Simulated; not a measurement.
# F4Ru2, r2SCAN with spin-orbit coupling: a self-consistent calculation at fixed positions

Program: an electronic-structure code (development build), plane waves with its own PAW datasets. The cell is a known structure type with other elements put in, at an estimated volume. It was generated, and needn't be a real material.

## Input

Lengths are in Å, energies in eV and positions fractional. Keys for the starting density, mixing and convergence are left out.

```yaml
crystal:
  lattice:
    - [4.804178, 0.0, 0.0]
    - [0.0, 4.804178, 0.0]
    - [0.0, 0.0, 3.306952]
  atoms:
    - { symbol: F, position: [0.307, 0.307, 0.0] }
    - { symbol: F, position: [0.193, 0.807, 0.5] }
    - { symbol: F, position: [0.693, 0.693, 0.0] }
    - { symbol: F, position: [0.807, 0.193, 0.5] }
    - { symbol: Ru, position: [0.0, 0.0, 0.0], spin: 2, spin_axis: [0.0, 0.0, 1.0] }
    - { symbol: Ru, position: [0.5, 0.5, 0.5], spin: 2, spin_axis: [0.0, 0.0, 1.0] }
kpoints:
  mp_grid: { grid: [4, 4, 5], shift: [0.0, 0.0, 0.0] }
magnetization:
  noncollinear: true
  spin_orbit: true
scf:
  occupations: { method: fermi_dirac }
hamiltonian:
  pseudopotentials: { kind: paw_fr }
  xc: r2scan
basis:
  ecutwfc: 500
```

## Result

- Free energy: -15003.4760 eV per cell, -2500.5793 eV per atom (its zero depends on the PAW datasets)
- Energy extrapolated to zero smearing: -15003.4741 eV per cell
- Valence electrons: 60
- k-points at the start of the run: 80 (the crystal's symmetry wasn't imposed)
- Spin: spinor wavefunctions, with every site's spin moment under 0.01 μB

Electrons near each atom are the smooth valence density's integral over a sphere (radii in Å: F 0.96, Ru 1.40). The spheres may overlap, only waves up to 11 Å⁻¹ are summed, and the values aren't ionic charges.

| Atom | Electrons |
|---|---|
| F 1 | 6.76 |
| F 2 | 6.76 |
| F 3 | 6.76 |
| F 4 | 6.76 |
| Ru 5 | 15.02 |
| Ru 6 | 15.02 |

Long-wave Fourier components of the smooth valence density, as its integral over the cell times exp(-iG·r), in electrons:

| h k l | d, Å | Re | Im |
|---|---|---|---|
| 1 1 0 | 3.397 | 23.9 | 0.00 |
| 1 -1 0 | 3.397 | 23.9 | 0.00 |
| 0 1 1 | 2.724 | 10.4 | 0.00 |
| 0 1 -1 | 2.724 | 10.4 | 0.00 |
| 1 0 1 | 2.724 | 10.4 | 0.00 |
| 1 0 -1 | 2.724 | 10.4 | 0.00 |
| 0 2 0 | 2.402 | 1.12 | 0.00 |
| 2 0 0 | 2.402 | 1.12 | 0.00 |
| 1 1 1 | 2.370 | -16.3 | 0.00 |
| 1 1 -1 | 2.370 | -16.3 | 0.00 |
| 1 -1 1 | 2.370 | 16.3 | 0.00 |
| 1 -1 -1 | 2.370 | 16.3 | 0.00 |
| 1 2 0 | 2.148 | 10.5 | 0.00 |
| 1 -2 0 | 2.148 | -10.5 | 0.00 |

This state isn't known to be the ground state.
